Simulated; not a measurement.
# NMg2Li2Ga2, a composed functional: a self-consistent calculation at fixed positions

Program: an electronic-structure code (development build), plane waves with its own PAW datasets. The cell is a known structure type with other elements put in, at an estimated volume. It was generated, and needn't be a real material.

## Input

Lengths are in Å, energies in eV and positions fractional. Keys for the starting density, mixing and convergence are left out.

```yaml
crystal:
  lattice:
    - [4.220939, 0.0, 0.0]
    - [-2.11047, 3.655442, 0.0]
    - [0.0, -2.436958, 7.983164]
  atoms:
    - { symbol: "N", position: [0.0, 0.0, 0.0] }
    - { symbol: Mg, position: [0.86435, 0.7287, 0.59305] }
    - { symbol: Mg, position: [0.13565, 0.2713, 0.40695] }
    - { symbol: Li, position: [0.4296, 0.8592, 0.2888] }
    - { symbol: Li, position: [0.5704, 0.1408, 0.7112] }
    - { symbol: Ga, position: [0.75706, 0.51412, 0.27118] }
    - { symbol: Ga, position: [0.24294, 0.48588, 0.72882] }
kpoints:
  mp_grid: { grid: [3, 3, 1], shift: [0, 0, 0] }
magnetization:
  spin_polarized: false
scf:
  occupations: { method: fermi_dirac, width: 0.0107 }
hamiltonian:
  pseudopotentials: { kind: paw }
  xc:
    exchange: hjs_pbesol
    correlation: pbesol
    exx: { coeff: 0.303, omega: 0.179 }
basis:
  ecutwfc: 420
```

## Result

The hybrid ran on the mesh above. Its free energy and density were then corrected to a 5×5×3 mesh, by adding the change that a PBEsol run showed between the two meshes.

- Free energy: -12128.1515 eV per cell, -1732.5931 eV per atom (its zero depends on the PAW datasets)
- Valence electrons: 57
- k-points at the start of the run: 4
- Spin: not polarised

Electrons near each atom are the smooth valence density's integral over a sphere (radii in Å: N 1.02, Mg 1.40, Li 1.40, Ga 1.40). The spheres may overlap, only waves up to 11 Å⁻¹ are summed, and the values aren't ionic charges.

| Atom | Electrons |
|---|---|
| N 1 | 4.12 |
| Mg 2 | 9.29 |
| Mg 3 | 9.29 |
| Li 4 | 3.00 |
| Li 5 | 3.00 |
| Ga 6 | 12.01 |
| Ga 7 | 12.01 |

Long-wave Fourier components of the smooth valence density, as its integral over the cell times exp(-iG·r), in electrons:

| h k l | d, Å | Re | Im |
|---|---|---|---|
| 0 0 1 | 7.983 | -15.3 | 0.00 |
| 0 0 2 | 3.992 | -13.3 | 0.00 |
| 1 0 0 | 3.614 | 11.1 | 0.00 |
| 1 -1 0 | 3.614 | 11.1 | 0.00 |
| 0 1 -1 | 3.614 | 11.1 | 0.00 |
| 1 0 -1 | 3.496 | -15.2 | 0.00 |
| 1 -1 1 | 3.496 | -15.2 | 0.00 |
| 0 1 0 | 3.496 | -15.2 | 0.00 |
| 1 0 1 | 3.120 | 6.92 | 0.00 |
| 1 -1 -1 | 3.120 | 6.92 | 0.00 |
| 0 1 -2 | 3.120 | 6.92 | 0.00 |
| 1 0 -2 | 2.906 | 3.24 | 0.00 |
| 1 -1 2 | 2.906 | 3.24 | 0.00 |
| 0 1 1 | 2.906 | 3.25 | 0.00 |

This state isn't known to be the ground state.
